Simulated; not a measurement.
# Si6Er3Pd6, a composed functional: a self-consistent calculation at fixed positions

Program: an electronic-structure code (development build), plane waves with its own PAW datasets. The cell is a slab in vacuum. It was generated, and needn't be a real material.

## Input

Lengths are in Å, energies in eV and positions fractional. Keys for the starting density, mixing and convergence are left out.

```yaml
crystal:
  lattice:
    - [3.939263, 0.0, 0.0]
    - [0.009618, -3.95851, 0.0]
    - [0.0, 0.0, 27.474741]
  atoms:
    - { symbol: Si, position: [0.692596, 0.712298, 0.104718] }
    - { symbol: Si, position: [0.17935, 0.185833, 0.274313] }
    - { symbol: Si, position: [0.683613, 0.676932, 0.463858] }
    - { symbol: Si, position: [0.645111, 0.712082, 0.016756] }
    - { symbol: Si, position: [0.173454, 0.226952, 0.206351] }
    - { symbol: Si, position: [0.720451, 0.632123, 0.378398] }
    - { symbol: Er, position: [0.221266, 0.124378, 0.074153] }
    - { symbol: Er, position: [0.690477, 0.72321, 0.243895] }
    - { symbol: Er, position: [0.176665, 0.182333, 0.416488] }
    - { symbol: Pd, position: [0.672595, 0.19025, 0.155724] }
    - { symbol: Pd, position: [0.180921, 0.702826, 0.334787] }
    - { symbol: Pd, position: [0.708906, 0.201975, 0.512979] }
    - { symbol: Pd, position: [0.184983, 0.719229, 0.155872] }
    - { symbol: Pd, position: [0.667151, 0.220238, 0.3215] }
    - { symbol: Pd, position: [0.2024, 0.69087, 0.503028] }
kpoints:
  mp_grid: { grid: [5, 5, 1], shift: [0.0, 0.5, 0.0] }
magnetization:
  spin_polarized: false
scf:
  occupations: { method: fermi_dirac }
  lower_state_search: standard
hamiltonian:
  pseudopotentials: { kind: paw }
  xc: { exchange: r2scan, correlation: pbesol }
basis:
  ecutwfc: 500
```

## Result

- Free energy: -82140.4525 eV per cell, -5476.0302 eV per atom (its zero depends on the PAW datasets)
- Energy extrapolated to zero smearing: -82139.8498 eV per cell
- Valence electrons: 198
- k-points at the start of the run: 13
- Spin: not polarised

Electrons near each atom are the smooth valence density's integral over a sphere (radii in Å: Si 1.40, Er 1.40, Pd 1.40). The spheres may overlap, only waves up to 11 Å⁻¹ are summed, and the values aren't ionic charges.

| Atom | Electrons |
|---|---|
| Si 1 | 3.97 |
| Si 2 | 4.37 |
| Si 3 | 4.17 |
| Si 4 | 3.00 |
| Si 5 | 4.40 |
| Si 6 | 4.14 |
| Er 7 | 20.11 |
| Er 8 | 20.15 |
| Er 9 | 20.05 |
| Pd 10 | 17.79 |
| Pd 11 | 17.77 |
| Pd 12 | 17.39 |
| Pd 13 | 17.80 |
| Pd 14 | 17.80 |
| Pd 15 | 17.60 |

Long-wave Fourier components of the smooth valence density, as the integral over the cell of the density times exp(-iG·r), in electrons:

| h k l | d, Å | Re | Im |
|---|---|---|---|
| 0 0 1 | 27.475 | -30.3 | -116 |
| 0 0 2 | 13.737 | 5.64 | -7.02 |
| 0 0 3 | 9.158 | -31.6 | -22.7 |
| 0 0 4 | 6.869 | 2.95 | -11.3 |
| 0 0 5 | 5.495 | -35.3 | 16.0 |
| 0 0 6 | 4.579 | 29.8 | -1.71 |
| 0 1 0 | 3.958 | 14.1 | -7.42 |
| 1 0 0 | 3.939 | 1.62 | -13.4 |
| 0 0 7 | 3.925 | -16.8 | -3.41 |
| 0 1 1 | 3.918 | 12.0 | -2.66 |
| 0 1 -1 | 3.918 | 5.53 | 9.87 |
| 1 0 1 | 3.899 | -6.64 | 1.41 |
| 1 0 -1 | 3.899 | -4.70 | -2.73 |
| 0 1 2 | 3.804 | 12.1 | -30.8 |

This state isn't known to be the ground state. Spin polarisation was switched off, and a magnetic state may lie much lower.
